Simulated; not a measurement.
# CsNO3, a composed functional: a self-consistent calculation at fixed positions

Program: an electronic-structure code (development build), plane waves with its own PAW datasets. The cell is a known structure type with other elements put in, at an estimated volume. It was generated, and needn't be a real material.

## Input

Lengths are in Å, energies in eV and positions fractional. Keys for the starting density, mixing and convergence are left out.

```yaml
crystal:
  lattice:
    - [3.94515, 0.0, 0.0]
    - [0.0, 3.94515, 0.0]
    - [0.0, 0.0, 3.94515]
  atoms:
    - { symbol: Cs, position: [0.0, 0.0, 0.0] }
    - { symbol: "N", position: [0.5, 0.5, 0.5] }
    - { symbol: O, position: [0.5, 0.5, 0.0] }
    - { symbol: O, position: [0.0, 0.5, 0.5] }
    - { symbol: O, position: [0.5, 0.0, 0.5] }
kpoints:
  mp_grid: { grid: [3, 3, 3], shift: [0, 0, 0] }
magnetization:
  spin_polarized: false
scf:
  occupations: { method: fermi_dirac }
hamiltonian:
  pseudopotentials: { kind: paw }
  xc:
    exchange: pbe
    correlation: pbe
    exx: [{ coeff: 0.377, omega: 0.933 }, { coeff: 0.031 }]
basis:
  ecutwfc: 420
```

## Result

The hybrid ran on the mesh above. Its free energy and density were then corrected to a 5×5×5 mesh, by adding the change that a PBE run showed between the two meshes.

- Free energy: -7745.5036 eV per cell, -1549.1007 eV per atom (its zero depends on the PAW datasets)
- Valence electrons: 32
- k-points at the start of the run: 4
- Spin: not polarised

Electrons near each atom are the smooth valence density's integral over a sphere (radii in Å: Cs 1.40, N 1.02, O 0.95). The spheres may overlap, only waves up to 11 Å⁻¹ are summed, and the values aren't ionic charges.

| Atom | Electrons |
|---|---|
| Cs 1 | 6.70 |
| N 2 | 4.14 |
| O 3 | 5.32 |
| O 4 | 5.32 |
| O 5 | 5.32 |

Long-wave Fourier components of the smooth valence density, as the integral over the cell of the density times exp(-iG·r), in electrons:

| h k l | d, Å | Re | Im |
|---|---|---|---|
| 0 0 1 | 3.945 | -4.00 | 0.00 |
| 0 1 0 | 3.945 | -4.00 | 0.00 |
| 1 0 0 | 3.945 | -4.00 | 0.00 |
| 0 1 1 | 2.790 | 1.14 | 0.00 |
| 0 1 -1 | 2.790 | 1.14 | 0.00 |
| 1 0 1 | 2.790 | 1.14 | 0.00 |
| 1 0 -1 | 2.790 | 1.14 | 0.00 |
| 1 1 0 | 2.790 | 1.14 | 0.00 |
| 1 -1 0 | 2.790 | 1.14 | 0.00 |
| 1 1 1 | 2.278 | 9.26 | 0.00 |
| 1 1 -1 | 2.278 | 9.26 | 0.00 |
| 1 -1 1 | 2.278 | 9.26 | 0.00 |
| 1 -1 -1 | 2.278 | 9.26 | 0.00 |
| 0 0 2 | 1.973 | 10.8 | 0.00 |

This state isn't known to be the ground state.
